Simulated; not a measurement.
# TiPd3, PBE0: a self-consistent calculation at fixed positions

Program: an electronic-structure code (development build), plane waves with its own PAW datasets. The cell is a known structure type with other elements put in, then strained and with its atoms displaced. It was generated, and needn't be a real material.

## Input

Lengths are in Å, energies in eV and positions fractional. Keys for the starting density, mixing and convergence are left out.

```yaml
crystal:
  lattice:
    - [3.778868, 0.097506, 0.028916]
    - [0.097506, 3.927282, 0.088187]
    - [0.028916, 0.088187, 4.008532]
  atoms:
    - { symbol: Ti, position: [0.03342, 0.034697, 0.946009], spin: 1.0 }
    - { symbol: Pd, position: [0.003509, 0.504018, 0.436974], spin: 1.0 }
    - { symbol: Pd, position: [0.49593, 0.060959, 0.497278], spin: 1.0 }
    - { symbol: Pd, position: [0.458681, 0.482983, 0.005554], spin: 1.0 }
kpoints:
  mp_grid: { grid: [3, 3, 3], shift: [0, 0, 0] }
magnetization:
  spin_polarized: true
scf:
  occupations: { method: fermi_dirac }
hamiltonian:
  pseudopotentials: { kind: paw }
  xc: pbe0
basis:
  ecutwfc: 420
```

## Result

The hybrid ran on the mesh above. Its free energy and density were then corrected to a 5×5×5 mesh, by adding the change that a PBE run showed between the two meshes.

- Free energy: -23425.1176 eV per cell, -5856.2794 eV per atom (its zero depends on the PAW datasets)
- Valence electrons: 66
- k-points at the start of the run: 14
- Spin: collinear
- Total spin moment of the cell: about -0.1 μB

Electrons near each atom are the smooth valence density's integral over a sphere (radii in Å: Ti 1.40, Pd 1.40). The spheres may overlap, only waves up to 11 Å⁻¹ are summed, and the values aren't ionic charges. The spin moments are the program's own, from other spheres that don't overlap.

| Atom | Electrons | Spin moment, μB |
|---|---|---|
| Ti 1 | 10.90 | -0.05 |
| Pd 2 | 17.63 | 0.00 |
| Pd 3 | 17.62 | 0.01 |
| Pd 4 | 17.66 | 0.00 |

Long-wave Fourier components of the smooth valence density, as its integral over the cell times exp(-iG·r), in electrons:

| h k l | d, Å | Re | Im |
|---|---|---|---|
| 0 0 1 | 4.005 | -4.74 | -3.20 |
| 0 1 0 | 3.921 | -6.39 | -8.18 |
| 1 0 0 | 3.775 | -4.90 | -5.93 |
| 0 1 1 | 2.865 | -4.37 | 8.10 |
| 1 1 0 | 2.790 | -4.91 | 5.45 |
| 1 0 1 | 2.765 | -3.22 | -5.14 |
| 0 1 -1 | 2.742 | -5.18 | -5.31 |
| 1 0 -1 | 2.729 | -3.75 | -2.11 |
| 1 -1 0 | 2.654 | -3.32 | -2.54 |
| 1 1 1 | 2.335 | 31.3 | 2.54 |
| 1 1 -1 | 2.247 | 27.8 | -7.25 |
| 1 -1 -1 | 2.233 | 29.4 | -0.16 |
| 1 -1 1 | 2.192 | 28.7 | 9.52 |
| 0 0 2 | 2.003 | 23.7 | 8.00 |

This state isn't known to be the ground state.
